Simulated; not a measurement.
# H2YCu3O7, PBEsol: a self-consistent calculation at fixed positions

Program: an electronic-structure code (development build), plane waves with its own PAW datasets. The cell is a known structure type with other elements put in, at an estimated volume. It was generated, and needn't be a real material.

## Input

Lengths are in Å, energies in eV and positions fractional. Keys for the starting density, mixing and convergence are left out.

```yaml
crystal:
  lattice:
    - [3.32794791, 0.0, 0.0]
    - [0.0, 3.38712545, 0.0]
    - [0.0, 0.0, 10.15133933]
  atoms:
    - { symbol: H, position: [0.5, 0.5, 0.1826], spin: 0.0 }
    - { symbol: H, position: [0.5, 0.5, 0.8174], spin: 0.0 }
    - { symbol: "Y", position: [0.5, 0.5, 0.5], spin: 0.0 }
    - { symbol: Cu, position: [0.0, 0.0, 0.0], spin: 1.0 }
    - { symbol: Cu, position: [0.0, 0.0, 0.3542], spin: 1.0 }
    - { symbol: Cu, position: [0.0, 0.0, 0.6458], spin: 1.0 }
    - { symbol: O, position: [0.0, 0.0, 0.1595], spin: 0.0 }
    - { symbol: O, position: [0.0, 0.0, 0.8405], spin: 0.0 }
    - { symbol: O, position: [0.5, 0.0, 0.3773], spin: 0.0 }
    - { symbol: O, position: [0.5, 0.0, 0.6227], spin: 0.0 }
    - { symbol: O, position: [0.0, 0.5, 0.3769], spin: 0.0 }
    - { symbol: O, position: [0.0, 0.5, 0.6231], spin: 0.0 }
    - { symbol: O, position: [0.0, 0.5, 0.0], spin: 0.0 }
kpoints:
  mp_grid: { grid: [5, 5, 2], shift: [0.5, 0.5, 0.0] }
magnetization:
  spin_polarized: true
scf:
  occupations: { method: fermi_dirac }
hamiltonian:
  pseudopotentials: { kind: paw }
  xc: pbesol
basis:
  ecutwfc: 420
```

## Result

- Free energy: -27499.0228 eV per cell, -2115.3094 eV per atom (its zero depends on the PAW datasets)
- Energy extrapolated to zero smearing: -27498.9420 eV per cell
- Valence electrons: 112
- k-points at the start of the run: 18
- Spin: collinear
- Total spin moment of the cell: about 0.8 μB

Electrons near each atom are the smooth valence density's integral over a sphere (radii in Å: H 0.66, Y 1.40, Cu 1.40, O 0.95). The spheres may overlap, only waves up to 11 Å⁻¹ are summed, and the values aren't ionic charges. The spin moments are the program's own, from other spheres that don't overlap.

| Atom | Electrons | Spin moment, μB |
|---|---|---|
| H 1 | 0.33 | -0.26 |
| H 2 | 0.33 | -0.26 |
| Y 3 | 10.29 | 0.00 |
| Cu 4 | 21.87 | 0.14 |
| Cu 5 | 21.76 | 0.03 |
| Cu 6 | 21.76 | 0.03 |
| O 7 | 5.64 | 0.29 |
| O 8 | 5.64 | 0.29 |
| O 9 | 6.06 | 0.00 |
| O 10 | 6.06 | 0.00 |
| O 11 | 6.02 | 0.00 |
| O 12 | 6.02 | 0.00 |
| O 13 | 5.69 | 0.37 |

Long-wave Fourier components of the smooth valence density, as its integral over the cell times exp(-iG·r), in electrons:

| h k l | d, Å | Re | Im |
|---|---|---|---|
| 0 0 1 | 10.151 | -18.0 | 0.00 |
| 0 0 2 | 5.076 | 16.8 | 0.00 |
| 0 1 0 | 3.387 | 42.6 | 0.00 |
| 0 0 3 | 3.384 | 43.9 | 0.00 |
| 1 0 0 | 3.328 | 51.7 | 0.00 |
| 0 1 1 | 3.213 | 2.48 | 0.00 |
| 0 1 -1 | 3.213 | 2.48 | 0.00 |
| 1 0 1 | 3.162 | 11.5 | 0.00 |
| 1 0 -1 | 3.162 | 11.5 | 0.00 |
| 0 1 2 | 2.817 | -5.48 | 0.00 |
| 0 1 -2 | 2.817 | -5.48 | 0.00 |
| 1 0 2 | 2.783 | 2.87 | 0.00 |
| 1 0 -2 | 2.783 | 2.87 | 0.00 |
| 0 0 4 | 2.538 | -22.4 | 0.00 |

This state isn't known to be the ground state.
